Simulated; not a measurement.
# Al2LuSn2, r2SCAN: a self-consistent calculation at fixed positions

Program: an electronic-structure code (development build), plane waves with its own PAW datasets. The cell is a known structure type with other elements put in, at an estimated volume, with no exact symmetry. It was generated, and needn't be a real material.

## Input

Lengths are in Å, energies in eV and positions fractional. Keys for the starting density, mixing and convergence are left out.

```yaml
crystal:
  lattice:
    - [4.34544128, 0.01661869, 0.0042993]
    - [-2.15832903, 3.75625947, 0.00455008]
    - [0.00683612, 0.01230241, 6.95621083]
  atoms:
    - { symbol: Al, position: [0.360785, 0.660141, 0.65431] }
    - { symbol: Al, position: [0.726004, 0.377311, 0.357756] }
    - { symbol: Lu, position: [0.015509, 0.003611, 0.992633] }
    - { symbol: Sn, position: [0.324073, 0.689352, 0.263458] }
    - { symbol: Sn, position: [0.650789, 0.323512, 0.79217] }
kpoints:
  mp_grid: { grid: [5, 5, 3], shift: [0.0, 0.0, 0.5] }
magnetization:
  spin_polarized: false
scf:
  occupations: { method: gaussian, width: 0.0258 }
  lower_state_search: "off"
hamiltonian:
  pseudopotentials: { kind: paw }
  xc: r2scan
basis:
  ecutwfc: 500
```

## Result

- Free energy: -27901.5793 eV per cell, -5580.3159 eV per atom (its zero depends on the PAW datasets)
- Energy extrapolated to zero smearing: -27901.5791 eV per cell
- Valence electrons: 59
- k-points at the start of the run: 38
- Spin: not polarised

Electrons near each atom are the smooth valence density's integral over a sphere (radii in Å: Al 1.40, Lu 1.40, Sn 1.40). The spheres may overlap, only waves up to 11 Å⁻¹ are summed, and the values aren't ionic charges.

| Atom | Electrons |
|---|---|
| Al 1 | 2.06 |
| Al 2 | 2.15 |
| Lu 3 | 22.92 |
| Sn 4 | 12.64 |
| Sn 5 | 12.64 |

Long-wave Fourier components of the smooth valence density, as its integral over the cell times exp(-iG·r), in electrons:

| h k l | d, Å | Re | Im |
|---|---|---|---|
| 0 0 1 | 6.956 | 22.4 | 0.77 |
| 1 0 0 | 3.776 | 8.31 | -2.46 |
| 0 1 0 | 3.764 | 9.98 | 0.02 |
| 1 -1 0 | 3.751 | 7.29 | -2.65 |
| 0 0 2 | 3.478 | 0.88 | 8.03 |
| 1 0 1 | 3.323 | 3.44 | 0.19 |
| 0 1 1 | 3.316 | 32.9 | -2.82 |
| 1 0 -1 | 3.314 | 31.1 | 1.18 |
| 0 1 -1 | 3.306 | 2.73 | -3.64 |
| 1 -1 -1 | 3.302 | 4.48 | -6.87 |
| 1 -1 1 | 3.301 | 31.0 | -1.12 |
| 1 0 2 | 2.563 | 20.1 | -1.31 |
| 0 1 2 | 2.559 | 23.1 | -2.01 |
| 1 0 -2 | 2.554 | 23.8 | 0.85 |

This state isn't known to be the ground state.
